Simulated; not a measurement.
# Fe2, LDA: a self-consistent calculation at fixed positions

Program: an electronic-structure code (development build), plane waves with its own PAW datasets. The cell is a known structure type with other elements put in, at an estimated volume. It was generated, and needn't be a real material.

## Input

Lengths are in Å, energies in eV and positions fractional. Keys for the starting density, mixing and convergence are left out.

```yaml
crystal:
  lattice:
    - [2.46714283, -0.08883687, -0.06373153]
    - [-0.03145684, 2.52109429, 0.05007938]
    - [-0.09996186, 0.17414344, 3.47947984]
  atoms:
    - { symbol: Fe, position: [0.982143274, 0.955102589, 0.002983557], spin: 3.35, spin_axis: [0.0, 0.0, 1.0] }
    - { symbol: Fe, position: [0.495267889, 0.502767081, 0.495305109], spin: 3.35, spin_axis: [0.86603, 0.0, -0.5] }
kpoints:
  mp_grid: { grid: [7, 7, 5], shift: [0.5, 0.0, 0.0] }
magnetization:
  noncollinear: true
  spin_orbit: false
scf:
  occupations: { method: cold, width: 0.1434 }
hamiltonian:
  pseudopotentials: { kind: paw }
  xc: lda
basis:
  ecutwfc: 420
```

## Result

The moments were held by a constraint that the input above leaves out: spin_locking {"lock_directions": true}.

- Free energy: -8839.6668 eV per cell, -4419.8334 eV per atom (its zero depends on the PAW datasets)
- Energy extrapolated to zero smearing: -8839.6650 eV per cell
- Valence electrons: 32
- k-points at the start of the run: 123
- Spin: spinor wavefunctions
- Total spin moment of the cell: about (0.9, 0.0, 0.5) μB

Electrons near each atom are the smooth valence density's integral over a sphere (radii in Å: Fe 1.40). The spheres may overlap, only waves up to 11 Å⁻¹ are summed, and the values aren't ionic charges. The spin moments are the program's own, under a smooth weight round each atom that overlaps its neighbours', so an atom can show some of a neighbour's spin and they needn't add up to the total.

| Atom | Electrons | Spin moment (x, y, z), μB |
|---|---|---|
| Fe 1 | 16.25 | 0.01, 0.00, 0.97 |
| Fe 2 | 16.25 | 0.85, 0.00, -0.47 |

Long-wave Fourier components of the smooth valence density, as its integral over the cell times exp(-iG·r), in electrons:

| h k l | d, Å | Re | Im |
|---|---|---|---|
| 0 0 1 | 3.472 | 0.00 | -0.60 |
| 0 1 0 | 2.513 | -0.40 | 3.03 |
| 1 0 0 | 2.463 | -0.06 | 0.83 |
| 0 1 1 | 2.104 | 17.2 | 2.39 |
| 1 0 -1 | 2.061 | 17.1 | 1.12 |
| 0 1 -1 | 1.973 | 16.0 | 2.05 |
| 1 0 1 | 1.960 | 16.3 | 1.24 |
| 1 -1 0 | 1.800 | 14.8 | -0.91 |
| 0 0 2 | 1.736 | 14.3 | 0.15 |
| 1 1 0 | 1.721 | 13.6 | 2.80 |
| 1 -1 -1 | 1.658 | -0.08 | -1.14 |
| 1 1 1 | 1.547 | -0.42 | 2.00 |
| 1 -1 1 | 1.544 | -0.09 | -1.61 |
| 1 1 -1 | 1.536 | -0.51 | 2.55 |
